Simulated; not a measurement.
# O2SNd2, a composed functional: a self-consistent calculation at fixed positions

Program: an electronic-structure code (development build), plane waves with its own PAW datasets. The cell matches entry 4124662 of the Crystallography Open Database, at 0.974 times its volume per atom.

## Input

Lengths are in Å, energies in eV and positions fractional. Keys for the starting density, mixing and convergence are left out.

```yaml
crystal:
  lattice:
    - [3.911767, 0.0, 0.0]
    - [-1.955884, 3.387693, 0.0]
    - [0.0, 0.0, 6.731094]
  atoms:
    - { symbol: O, position: [0.3333, 0.6667, 0.64] }
    - { symbol: O, position: [0.6667, 0.3333, 0.36] }
    - { symbol: S, position: [0.0, 0.0, 0.0] }
    - { symbol: Nd, position: [0.3333, 0.6667, 0.29] }
    - { symbol: Nd, position: [0.6667, 0.3333, 0.71] }
kpoints:
  mp_grid: { grid: [5, 5, 3], shift: [0.0, 0.0, 0.0] }
magnetization:
  spin_polarized: false
scf:
  occupations: { method: fermi_dirac }
  lower_state_search: "off"
hamiltonian:
  pseudopotentials: { kind: paw }
  xc: { exchange: pbe, correlation: vwn5 }
basis:
  ecutwfc: 420
```

## Result

- Free energy: -16877.5695 eV per cell, -3375.5139 eV per atom (its zero depends on the PAW datasets)
- Energy extrapolated to zero smearing: -16877.1037 eV per cell
- Valence electrons: 46
- k-points at the start of the run: 24
- Spin: not polarised

Electrons near each atom are the smooth valence density's integral over a sphere (radii in Å: O 0.95, S 1.32, Nd 1.40). The spheres may overlap, only waves up to 11 Å⁻¹ are summed, and the values aren't ionic charges.

| Atom | Electrons |
|---|---|
| O 1 | 5.75 |
| O 2 | 5.75 |
| S 3 | 5.44 |
| Nd 4 | 11.63 |
| Nd 5 | 11.63 |

Long-wave Fourier components of the smooth valence density, as its integral over the cell times exp(-iG·r), in electrons:

| h k l | d, Å | Re | Im |
|---|---|---|---|
| 0 0 1 | 6.731 | -7.86 | 0.00 |
| 0 1 0 | 3.388 | -9.22 | 0.00 |
| 1 0 0 | 3.388 | -9.22 | 0.00 |
| 1 -1 0 | 3.388 | -9.23 | 0.00 |
| 0 0 2 | 3.365 | -11.7 | 0.00 |
| 0 1 1 | 3.026 | 12.5 | 0.00 |
| 0 1 -1 | 3.026 | 2.40 | 0.00 |
| 1 0 1 | 3.026 | 2.40 | 0.00 |
| 1 0 -1 | 3.026 | 12.5 | 0.00 |
| 1 -1 1 | 3.026 | 12.5 | 0.00 |
| 1 -1 -1 | 3.026 | 2.40 | 0.00 |
| 0 1 2 | 2.388 | 8.91 | 0.00 |
| 0 1 -2 | 2.388 | 3.85 | 0.00 |
| 1 0 2 | 2.388 | 3.85 | 0.00 |

This state isn't known to be the ground state.
